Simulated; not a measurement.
# RuOH2N2, r2SCAN: a self-consistent calculation at fixed positions

Program: an electronic-structure code (development build), plane waves with its own PAW datasets. The system is an isolated atom, molecule or cluster in a periodic box.

## Input

Lengths are in Å, energies in eV and positions fractional. Keys for the starting density, mixing and convergence are left out.

```yaml
crystal:
  lattice:
    - [12.724327, 0.0, 0.0]
    - [0.0, 12.724327, 0.0]
    - [0.0, 0.0, 12.724327]
  atoms:
    - { symbol: Ru, position: [0.5, 0.5, 0.5] }
    - { symbol: O, position: [0.654819777, 0.5, 0.5] }
    - { symbol: H, position: [0.700558935, 0.5, 0.560985544] }
    - { symbol: H, position: [0.700558935, 0.5, 0.439014456] }
    - { symbol: "N", position: [0.421140332, 0.636588952, 0.5] }
    - { symbol: "N", position: [0.421140332, 0.363411048, 0.5] }
kpoints:
  mp_grid: { grid: [1, 1, 1], shift: [0.0, 0.0, 0.0] }
magnetization:
  spin_polarized: false
scf:
  occupations: { method: fermi_dirac }
  lower_state_search: "off"
hamiltonian:
  pseudopotentials: { kind: paw }
  xc: r2scan
basis:
  ecutwfc: 500
```

## Result

- Free energy: -7250.2286 eV per cell, -1208.3714 eV per atom (its zero depends on the PAW datasets)
- Energy extrapolated to zero smearing: -7250.1465 eV per cell
- Valence electrons: 34
- k-points at the start of the run: 1
- Spin: not polarised

Electrons near each atom are the smooth valence density's integral over a sphere (radii in Å: Ru 1.40, O 0.95, H 0.66, N 1.02). The spheres may overlap, only waves up to 11 Å⁻¹ are summed, and the values aren't ionic charges.

| Atom | Electrons |
|---|---|
| Ru 1 | 15.08 |
| O 2 | 6.07 |
| H 3 | 1.02 |
| H 4 | 1.02 |
| N 5 | 4.34 |
| N 6 | 4.34 |

Long-wave Fourier components of the smooth valence density, as its integral over the cell times exp(-iG·r), in electrons:

| h k l | d, Å | Re | Im |
|---|---|---|---|
| 0 0 1 | 12.724 | -33.0 | 0.00 |
| 0 1 0 | 12.724 | -29.4 | 0.00 |
| 1 0 0 | 12.724 | -28.2 | 1.42 |
| 0 1 1 | 8.998 | 28.5 | 0.00 |
| 0 1 -1 | 8.998 | 28.5 | 0.00 |
| 1 0 1 | 8.998 | 27.3 | -1.36 |
| 1 0 -1 | 8.998 | 27.3 | -1.36 |
| 1 1 0 | 8.998 | 24.3 | -3.07 |
| 1 -1 0 | 8.998 | 24.3 | -3.07 |
| 1 1 1 | 7.346 | -23.6 | 2.97 |
| 1 1 -1 | 7.346 | -23.6 | 2.97 |
| 1 -1 1 | 7.346 | -23.6 | 2.97 |
| 1 -1 -1 | 7.346 | -23.6 | 2.97 |
| 0 0 2 | 6.362 | 30.1 | 0.00 |

This state isn't known to be the ground state.
